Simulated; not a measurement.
# BH2O2, a composed functional: a self-consistent calculation at fixed positions

Program: an electronic-structure code (development build), plane waves with its own PAW datasets. The system is an isolated atom, molecule or cluster in a periodic box.

## Input

Lengths are in Å, energies in eV and positions fractional. Keys for the starting density, mixing and convergence are left out.

```yaml
crystal:
  lattice:
    - [11.196516, 0.0, 0.0]
    - [0.0, 11.287226, 0.0]
    - [0.0, 0.0, 8.826665]
  atoms:
    - { symbol: B, position: [0.490687857, 0.487696961, 0.504412555] }
    - { symbol: H, position: [0.390691587, 0.513088478, 0.495587445] }
    - { symbol: H, position: [0.472258568, 0.387551772, 0.501897599] }
    - { symbol: O, position: [0.609308413, 0.467225296, 0.503321134] }
    - { symbol: O, position: [0.510388903, 0.612448228, 0.502647509] }
kpoints:
  mp_grid: { grid: [1, 1, 1], shift: [0.0, 0.0, 0.0] }
magnetization:
  spin_polarized: false
scf:
  occupations: { method: gaussian, width: 0.0427 }
  lower_state_search: "off"
hamiltonian:
  pseudopotentials: { kind: paw }
  xc: { exchange: { b88: 0.43, rpbe: 0.57 }, correlation: pbesol }
basis:
  ecutwfc: 420
```

## Result

- Free energy: -1323.7187 eV per cell, -264.7437 eV per atom (its zero depends on the PAW datasets)
- Energy extrapolated to zero smearing: -1323.7067 eV per cell
- Valence electrons: 17
- k-points at the start of the run: 1
- Spin: not polarised

Electrons near each atom are the smooth valence density's integral over a sphere (radii in Å: B 1.15, H 0.66, O 0.95). The spheres may overlap, only waves up to 11 Å⁻¹ are summed, and the values aren't ionic charges.

| Atom | Electrons |
|---|---|
| B 1 | 4.89 |
| H 2 | 0.70 |
| H 3 | 0.72 |
| O 4 | 5.59 |
| O 5 | 5.51 |

Long-wave Fourier components of the smooth valence density, as its integral over the cell times exp(-iG·r), in electrons:

| h k l | d, Å | Re | Im |
|---|---|---|---|
| 0 1 0 | 11.287 | -14.7 | 2.00 |
| 1 0 0 | 11.197 | -14.8 | 3.40 |
| 0 0 1 | 8.827 | -16.1 | 0.28 |
| 1 1 0 | 7.949 | 13.1 | -5.41 |
| 1 -1 0 | 7.949 | 12.2 | -0.95 |
| 0 1 1 | 6.953 | 13.9 | -2.15 |
| 0 1 -1 | 6.953 | 13.9 | -1.68 |
| 1 0 1 | 6.932 | 14.0 | -3.49 |
| 1 0 -1 | 6.932 | 14.2 | -3.01 |
| 1 1 1 | 5.907 | -12.3 | 5.39 |
| 1 1 -1 | 5.907 | -12.6 | 4.95 |
| 1 -1 1 | 5.907 | -11.5 | 1.11 |
| 1 -1 -1 | 5.907 | -11.6 | 0.72 |
| 0 2 0 | 5.644 | 9.06 | -2.25 |

This state isn't known to be the ground state.
